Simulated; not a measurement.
# Zn3Pd2Ce, PBE: a self-consistent calculation at fixed positions

Program: an electronic-structure code (development build), plane waves with its own PAW datasets. The cell is a slab in vacuum. It was generated, and needn't be a real material.

## Input

Lengths are in Å, energies in eV and positions fractional. Keys for the starting density, mixing and convergence are left out.

```yaml
crystal:
  lattice:
    - [6.85623, 0.0, 0.0]
    - [2.154875, 4.9535, 0.0]
    - [0.0, 0.0, 19.83584017]
  atoms:
    - { symbol: Zn, position: [0.220614, 0.659002, 0.50630052] }
    - { symbol: Zn, position: [0.269368, 0.115396, 0.5135172] }
    - { symbol: Zn, position: [0.984397, 0.477816, 0.42851727] }
    - { symbol: Pd, position: [0.916435, 0.577435, 0.57148273] }
    - { symbol: Pd, position: [0.542079, 0.755712, 0.46458315] }
    - { symbol: Ce, position: [0.71638, 0.123082, 0.52116178] }
kpoints:
  mp_grid: { grid: [3, 4, 1], shift: [0.5, 0.5, 0.0] }
magnetization:
  spin_polarized: true
scf:
  occupations: { method: fermi_dirac, width: 0.1324 }
hamiltonian:
  pseudopotentials: { kind: paw }
  xc: pbe
efield:
  axis: 3
  dipole_correction: true
  amplitude: 0.131
basis:
  ecutwfc: 420
```

## Result

- Free energy: -30476.3169 eV per cell, -5079.3862 eV per atom (its zero depends on the PAW datasets)
- Energy extrapolated to zero smearing: -30476.0418 eV per cell
- Valence electrons: 84
- k-points at the start of the run: 6
- Spin: collinear
- Total spin moment of the cell: about 1.3 μB

Electrons near each atom are the smooth valence density's integral over a sphere (radii in Å: Zn 1.40, Pd 1.40, Ce 1.40). The spheres may overlap, only waves up to 11 Å⁻¹ are summed, and the values aren't ionic charges. The spin moments are the program's own, from other spheres that don't overlap.

| Atom | Electrons | Spin moment, μB |
|---|---|---|
| Zn 1 | 11.16 | 0.01 |
| Zn 2 | 11.29 | 0.00 |
| Zn 3 | 10.95 | 0.00 |
| Pd 4 | 17.13 | -0.01 |
| Pd 5 | 17.24 | 0.00 |
| Ce 6 | 9.28 | 1.09 |

Long-wave Fourier components of the smooth valence density, as its integral over the cell times exp(-iG·r), in electrons:

| h k l | d, Å | Re | Im |
|---|---|---|---|
| 0 0 1 | 19.836 | -79.4 | 1.62 |
| 0 0 2 | 9.918 | 66.7 | -2.68 |
| 0 0 3 | 6.612 | -49.3 | 2.87 |
| 1 0 0 | 6.287 | 7.97 | 0.82 |
| 1 0 1 | 5.993 | -7.79 | 4.89 |
| 1 0 -1 | 5.993 | -3.97 | -4.23 |
| 1 0 2 | 5.310 | 3.39 | -11.8 |
| 1 0 -2 | 5.310 | -2.80 | 4.92 |
| 1 1 0 | 4.973 | -25.9 | -10.6 |
| 0 0 4 | 4.959 | 31.0 | -2.22 |
| 0 1 0 | 4.954 | -15.3 | 17.4 |
| 1 1 1 | 4.824 | 18.6 | 8.89 |
| 1 1 -1 | 4.824 | 27.6 | 11.1 |
| 0 1 1 | 4.806 | 13.5 | -16.7 |

This state isn't known to be the ground state. An open f shell has many self-consistent states, and a run often ends in a higher one.
